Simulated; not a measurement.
# ZnS, PBE: a self-consistent calculation at fixed positions

Program: an electronic-structure code (development build), plane waves with its own PAW datasets. The cell is a known structure type with other elements put in, then strained and with its atoms displaced. It was generated, and needn't be a real material.

## Input

Lengths are in Å, energies in eV and positions fractional. Keys for the starting density, mixing and convergence are left out.

```yaml
crystal:
  lattice:
    - [0.001654, 2.58772, 2.590531]
    - [2.581756, 0.003966, 2.588219]
    - [2.584334, 2.587986, 0.001388]
  atoms:
    - { symbol: Zn, position: [0.999705, 0.093512, 0.931208] }
    - { symbol: S, position: [0.448234, 0.537044, 0.527709] }
kpoints:
  mp_grid: { grid: [6, 6, 6], shift: [0.0, 0.0, 0.5] }
magnetization:
  spin_polarized: false
scf:
  occupations: { method: fermi_dirac }
  lower_state_search: "off"
hamiltonian:
  pseudopotentials: { kind: paw }
  xc: pbe
basis:
  ecutwfc: 420
```

## Result

- Free energy: -4222.0715 eV per cell, -2111.0358 eV per atom (its zero depends on the PAW datasets)
- Energy extrapolated to zero smearing: -4222.0691 eV per cell
- Valence electrons: 18
- k-points at the start of the run: 108
- Spin: not polarised

Electrons near each atom are the smooth valence density's integral over a sphere (radii in Å: Zn 1.40, S 1.32). The spheres may overlap, only waves up to 11 Å⁻¹ are summed, and the values aren't ionic charges.

| Atom | Electrons |
|---|---|
| Zn 1 | 11.10 |
| S 2 | 5.39 |

Long-wave Fourier components of the smooth valence density, as its integral over the cell times exp(-iG·r), in electrons:

| h k l | d, Å | Re | Im |
|---|---|---|---|
| 1 1 1 | 2.988 | 5.63 | -1.07 |
| 0 0 1 | 2.986 | 5.00 | 4.02 |
| 1 0 0 | 2.986 | 5.87 | -0.86 |
| 0 1 0 | 2.982 | 4.38 | -4.06 |
| 1 1 0 | 2.589 | 8.33 | -4.11 |
| 1 0 1 | 2.586 | 8.88 | 3.54 |
| 0 1 1 | 2.582 | 9.36 | -1.94 |
| 2 1 1 | 1.831 | 6.34 | -0.79 |
| 1 1 2 | 1.829 | 6.17 | 1.53 |
| 1 0 -1 | 1.829 | 5.81 | -2.28 |
| 0 1 -1 | 1.828 | 3.57 | -5.11 |
| 1 2 1 | 1.828 | 4.82 | -4.16 |
| 1 -1 0 | 1.826 | 5.33 | 3.55 |
| 2 2 1 | 1.561 | 3.76 | -3.40 |

This state isn't known to be the ground state.
